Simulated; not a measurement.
# Cs2Br6Cd2, r2SCAN: a self-consistent calculation at fixed positions

Program: an electronic-structure code (development build), plane waves with its own PAW datasets. The cell is a crystal's, with a point defect. It was generated, and needn't be a real material.

## Input

Lengths are in Å, energies in eV and positions fractional. Keys for the starting density, mixing and convergence are left out.

```yaml
crystal:
  lattice:
    - [7.866197, -0.104723, -0.122843]
    - [-4.023791, 6.826348, 0.000564]
    - [-0.105106, -0.060126, 6.482577]
  atoms:
    - { symbol: Cs, position: [0.640113, 0.315425, 0.259297] }
    - { symbol: Cs, position: [0.337681, 0.666831, 0.785403] }
    - { symbol: Br, position: [0.144454, 0.810653, 0.274942] }
    - { symbol: Cd, position: [0.341338, 0.179548, 0.723818] }
    - { symbol: Br, position: [0.163162, 0.334853, 0.19787] }
    - { symbol: Br, position: [0.897582, 0.192545, 0.723573] }
    - { symbol: Br, position: [0.675285, 0.803123, 0.273411] }
    - { symbol: Br, position: [0.86181, 0.664978, 0.75423] }
    - { symbol: Br, position: [0.979887, 0.958036, 0.008782] }
    - { symbol: Cd, position: [0.972154, 0.00965, 0.516039] }
kpoints:
  mp_grid: { grid: [3, 3, 3], shift: [0.5, 0.0, 0.5] }
magnetization:
  spin_polarized: false
scf:
  occupations: { method: cold, width: 0.0391 }
  lower_state_search: "off"
hamiltonian:
  pseudopotentials: { kind: paw }
  xc: r2scan
basis:
  ecutwfc: 500
```

## Result

- Free energy: -44671.7163 eV per cell, -4467.1716 eV per atom (its zero depends on the PAW datasets)
- Energy extrapolated to zero smearing: -44671.7163 eV per cell
- Valence electrons: 100
- k-points at the start of the run: 14
- Spin: not polarised

Electrons near each atom are the smooth valence density's integral over a sphere (radii in Å: Cs 1.40, Br 1.40, Cd 1.40). The spheres may overlap, only waves up to 11 Å⁻¹ are summed, and the values aren't ionic charges.

| Atom | Electrons |
|---|---|
| Cs 1 | 6.67 |
| Cs 2 | 6.68 |
| Br 3 | 6.08 |
| Cd 4 | 18.68 |
| Br 5 | 6.01 |
| Br 6 | 6.28 |
| Br 7 | 6.19 |
| Br 8 | 6.04 |
| Br 9 | 6.08 |
| Cd 10 | 18.85 |

Long-wave Fourier components of the smooth valence density, as the integral over the cell of the density times exp(-iG·r), in electrons:

| h k l | d, Å | Re | Im |
|---|---|---|---|
| 1 -1 0 | 6.880 | 30.9 | -7.63 |
| 0 1 0 | 6.771 | 25.6 | -10.7 |
| 1 0 0 | 6.720 | 18.3 | -8.42 |
| 0 0 1 | 6.479 | -14.9 | 13.5 |
| 1 -1 -1 | 4.761 | -19.6 | -7.30 |
| 1 0 -1 | 4.753 | -22.5 | -0.11 |
| 0 1 -1 | 4.726 | -26.3 | -2.02 |
| 1 -1 1 | 4.674 | -4.81 | 6.89 |
| 0 1 1 | 4.638 | -4.04 | 10.3 |
| 1 0 1 | 4.581 | 1.79 | -5.94 |
| 1 -2 0 | 3.961 | 30.5 | 4.17 |
| 2 -1 0 | 3.930 | 7.93 | 9.15 |
| 1 1 0 | 3.869 | 7.56 | 5.34 |
| 2 -2 0 | 3.440 | -4.27 | -2.02 |

This state isn't known to be the ground state.
